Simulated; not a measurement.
# Mn2Cs2C6N6, r2SCAN: a self-consistent calculation at fixed positions

Program: an electronic-structure code (development build), plane waves with its own PAW datasets. The cell matches entry 4314775 of the Crystallography Open Database, at 1.010 times its volume per atom.

## Input

Lengths are in Å, energies in eV and positions fractional. Keys for the starting density, mixing and convergence are left out.

```yaml
crystal:
  lattice:
    - [0.0, 5.320782, 5.320782]
    - [5.320782, 0.0, 5.320782]
    - [5.320782, 5.320782, 0.0]
  atoms:
    - { symbol: Mn, position: [0.0, 0.0, 0.0] }
    - { symbol: Mn, position: [0.5, 0.5, 0.5] }
    - { symbol: Cs, position: [0.25, 0.25, 0.25] }
    - { symbol: Cs, position: [0.75, 0.75, 0.75] }
    - { symbol: C, position: [0.68214, 0.31786, 0.31786] }
    - { symbol: C, position: [0.31786, 0.68214, 0.31786] }
    - { symbol: C, position: [0.31786, 0.68214, 0.68214] }
    - { symbol: C, position: [0.68214, 0.31786, 0.68214] }
    - { symbol: C, position: [0.31786, 0.31786, 0.68214] }
    - { symbol: C, position: [0.68214, 0.68214, 0.31786] }
    - { symbol: "N", position: [0.79359, 0.20641, 0.20641] }
    - { symbol: "N", position: [0.20641, 0.79359, 0.20641] }
    - { symbol: "N", position: [0.20641, 0.79359, 0.79359] }
    - { symbol: "N", position: [0.79359, 0.20641, 0.79359] }
    - { symbol: "N", position: [0.20641, 0.20641, 0.79359] }
    - { symbol: "N", position: [0.79359, 0.79359, 0.20641] }
kpoints:
  mp_grid: { grid: [3, 3, 3], shift: [0.0, 0.0, 0.0] }
magnetization:
  spin_polarized: false
scf:
  occupations: { method: methfessel_paxton, width: 0.1568 }
  lower_state_search: "off"
hamiltonian:
  pseudopotentials: { kind: paw }
  xc: r2scan
basis:
  ecutwfc: 500
```

## Result

- Free energy: -22999.7001 eV per cell, -1437.4813 eV per atom (its zero depends on the PAW datasets)
- Energy extrapolated to zero smearing: -22999.6841 eV per cell
- Valence electrons: 102
- k-points at the start of the run: 4
- Spin: not polarised

Electrons near each atom are the smooth valence density's integral over a sphere (radii in Å: Mn 1.40, Cs 1.40, C 1.06, N 1.02). The spheres may overlap, only waves up to 11 Å⁻¹ are summed, and the values aren't ionic charges.

| Atom | Electrons |
|---|---|
| Mn 1 | 14.16 |
| Mn 2 | 16.04 |
| Cs 3 | 6.66 |
| Cs 4 | 6.66 |
| C 5 | 4.56 |
| C 6 | 4.56 |
| C 7 | 4.56 |
| C 8 | 4.56 |
| C 9 | 4.56 |
| C 10 | 4.56 |
| N 11 | 5.29 |
| N 12 | 5.29 |
| N 13 | 5.29 |
| N 14 | 5.29 |
| N 15 | 5.29 |
| N 16 | 5.29 |

Long-wave Fourier components of the smooth valence density, as its integral over the cell times exp(-iG·r), in electrons:

| h k l | d, Å | Re | Im |
|---|---|---|---|
| 0 0 1 | 6.144 | -1.33 | 0.00 |
| 0 1 0 | 6.144 | -1.33 | 0.00 |
| 1 0 0 | 6.144 | -1.33 | 0.00 |
| 1 1 1 | 6.144 | -1.33 | 0.00 |
| 0 1 1 | 5.321 | 33.4 | 0.00 |
| 1 0 1 | 5.321 | 33.4 | 0.00 |
| 1 1 0 | 5.321 | 33.4 | 0.00 |
| 0 1 -1 | 3.762 | 24.7 | 0.00 |
| 1 0 -1 | 3.762 | 24.7 | 0.00 |
| 1 1 2 | 3.762 | 24.7 | 0.00 |
| 1 2 1 | 3.762 | 24.7 | 0.00 |
| 1 -1 0 | 3.762 | 24.7 | 0.00 |
| 2 1 1 | 3.762 | 24.7 | 0.00 |
| 0 1 2 | 3.209 | -0.98 | 0.00 |

This state isn't known to be the ground state.
